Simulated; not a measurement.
# O6WSr2Ir, r2SCAN0: a self-consistent calculation at fixed positions

Program: an electronic-structure code (development build), plane waves with its own PAW datasets. The cell is a known structure type with other elements put in, then strained and with its atoms displaced. It was generated, and needn't be a real material.

## Input

Lengths are in Å, energies in eV and positions fractional. Keys for the starting density, mixing and convergence are left out.

```yaml
crystal:
  lattice:
    - [-0.092576, 5.448301, 0.012336]
    - [5.534811, -0.092576, -0.039726]
    - [2.749402, 2.66908, -3.880904]
  atoms:
    - { symbol: O, position: [0.198801, 0.287185, 0.010115] }
    - { symbol: O, position: [0.304551, 0.791235, 0.986388] }
    - { symbol: O, position: [0.784356, 0.717254, 0.014538] }
    - { symbol: O, position: [0.705552, 0.219391, 0.023675] }
    - { symbol: O, position: [0.234632, 0.259536, 0.505823] }
    - { symbol: O, position: [0.76003, 0.736706, 0.51489] }
    - { symbol: W, position: [0.489711, 0.480814, 0.022934] }
    - { symbol: Sr, position: [0.756692, 0.268701, 0.496083] }
    - { symbol: Sr, position: [0.276833, 0.749602, 0.507111] }
    - { symbol: Ir, position: [0.997833, 0.023178, 0.012402] }
kpoints:
  mp_grid: { grid: [2, 2, 3], shift: [0, 0, 0] }
magnetization:
  spin_polarized: false
scf:
  occupations: { method: gaussian, width: 0.0338 }
hamiltonian:
  pseudopotentials: { kind: paw }
  xc: r2scan0
basis:
  ecutwfc: 500
```

## Result

The hybrid ran on the mesh above. Its free energy and density were then corrected to a 4×4×5 mesh, by adding the change that an r2SCAN run showed between the two meshes.

- Free energy: -32862.1934 eV per cell, -3286.2193 eV per atom (its zero depends on the PAW datasets)
- Valence electrons: 87
- k-points at the start of the run: 8
- Spin: not polarised

Electrons near each atom are the smooth valence density's integral over a sphere (radii in Å: O 0.95, W 1.40, Sr 1.40, Ir 1.40). The spheres may overlap, only waves up to 11 Å⁻¹ are summed, and the values aren't ionic charges.

| Atom | Electrons |
|---|---|
| O 1 | 6.03 |
| O 2 | 5.80 |
| O 3 | 5.84 |
| O 4 | 5.92 |
| O 5 | 5.91 |
| O 6 | 5.88 |
| W 7 | 13.42 |
| Sr 8 | 8.10 |
| Sr 9 | 8.10 |
| Ir 10 | 17.05 |

Long-wave Fourier components of the smooth valence density, as its integral over the cell times exp(-iG·r), in electrons:

| h k l | d, Å | Re | Im |
|---|---|---|---|
| 0 1 1 | 4.530 | 2.49 | -2.50 |
| 0 1 0 | 4.469 | 1.48 | -2.95 |
| 1 0 0 | 4.462 | 2.62 | -0.07 |
| 1 0 1 | 4.444 | 4.11 | -0.11 |
| 1 -1 0 | 3.948 | 18.0 | 2.63 |
| 0 0 1 | 3.867 | 19.3 | -2.58 |
| 1 1 1 | 3.817 | 18.0 | -0.93 |
| 1 -1 -1 | 2.781 | 14.5 | 2.66 |
| 0 2 1 | 2.766 | 15.8 | -2.42 |
| 1 -1 1 | 2.744 | 13.9 | -0.35 |
| 1 1 2 | 2.726 | 14.1 | -3.89 |
| 2 0 1 | 2.723 | 16.9 | -2.09 |
| 1 1 0 | 2.707 | 13.3 | -2.35 |
| 1 -2 -1 | 2.390 | -2.74 | 2.37 |

This state isn't known to be the ground state.
